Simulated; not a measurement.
# Dy2Ru3Os, r2SCAN: a self-consistent calculation at fixed positions

Program: an electronic-structure code (development build), plane waves with its own PAW datasets. The cell is a crystal's, with a point defect. It was generated, and needn't be a real material.

## Input

Lengths are in Å, energies in eV and positions fractional. Keys for the starting density, mixing and convergence are left out.

```yaml
crystal:
  lattice:
    - [0.000237, 3.661388, 3.661036]
    - [3.661023, -0.000168, 3.661441]
    - [3.660223, 3.660993, 0.000632]
  atoms:
    - { symbol: Dy, position: [0.960768, 0.06192, 0.005439] }
    - { symbol: Dy, position: [0.2014, 0.260029, 0.302294] }
    - { symbol: Ru, position: [0.606519, 0.582518, 0.622563] }
    - { symbol: Os, position: [0.177412, 0.597624, 0.610075] }
    - { symbol: Ru, position: [0.642152, 0.62002, 0.141055] }
    - { symbol: Ru, position: [0.637052, 0.092485, 0.657002] }
kpoints:
  mp_grid: { grid: [4, 4, 4], shift: [0.0, 0.0, 0.0] }
magnetization:
  spin_polarized: false
scf:
  occupations: { method: fermi_dirac }
  lower_state_search: standard
hamiltonian:
  pseudopotentials: { kind: paw }
  xc: r2scan
basis:
  ecutwfc: 500
```

## Result

- Free energy: -50295.7222 eV per cell, -8382.6204 eV per atom (its zero depends on the PAW datasets)
- Energy extrapolated to zero smearing: -50295.4544 eV per cell
- Valence electrons: 104
- k-points at the start of the run: 36
- Spin: not polarised

Electrons near each atom are the smooth valence density's integral over a sphere (radii in Å: Dy 1.40, Ru 1.40, Os 1.40). The spheres may overlap, only waves up to 11 Å⁻¹ are summed, and the values aren't ionic charges.

| Atom | Electrons |
|---|---|
| Dy 1 | 18.14 |
| Dy 2 | 18.18 |
| Ru 3 | 15.93 |
| Os 4 | 15.44 |
| Ru 5 | 15.71 |
| Ru 6 | 15.63 |

Long-wave Fourier components of the smooth valence density, as its integral over the cell times exp(-iG·r), in electrons:

| h k l | d, Å | Re | Im |
|---|---|---|---|
| 0 1 0 | 4.228 | -5.81 | -6.72 |
| 1 1 1 | 4.228 | -7.15 | 1.10 |
| 1 0 0 | 4.227 | -0.43 | 4.88 |
| 0 0 1 | 4.226 | -6.56 | 1.71 |
| 1 0 1 | 3.661 | 2.95 | 2.89 |
| 1 1 0 | 3.661 | 3.89 | -5.32 |
| 0 1 1 | 3.660 | 6.60 | 0.89 |
| 1 2 1 | 2.589 | 21.5 | -14.4 |
| 2 1 1 | 2.589 | 23.8 | -1.51 |
| 1 -1 0 | 2.589 | 21.1 | 14.4 |
| 0 1 -1 | 2.589 | 21.0 | -2.70 |
| 1 1 2 | 2.588 | 21.2 | -10.0 |
| 1 0 -1 | 2.588 | 20.9 | 14.9 |
| 1 -1 1 | 2.208 | 11.9 | -16.7 |

This state isn't known to be the ground state.
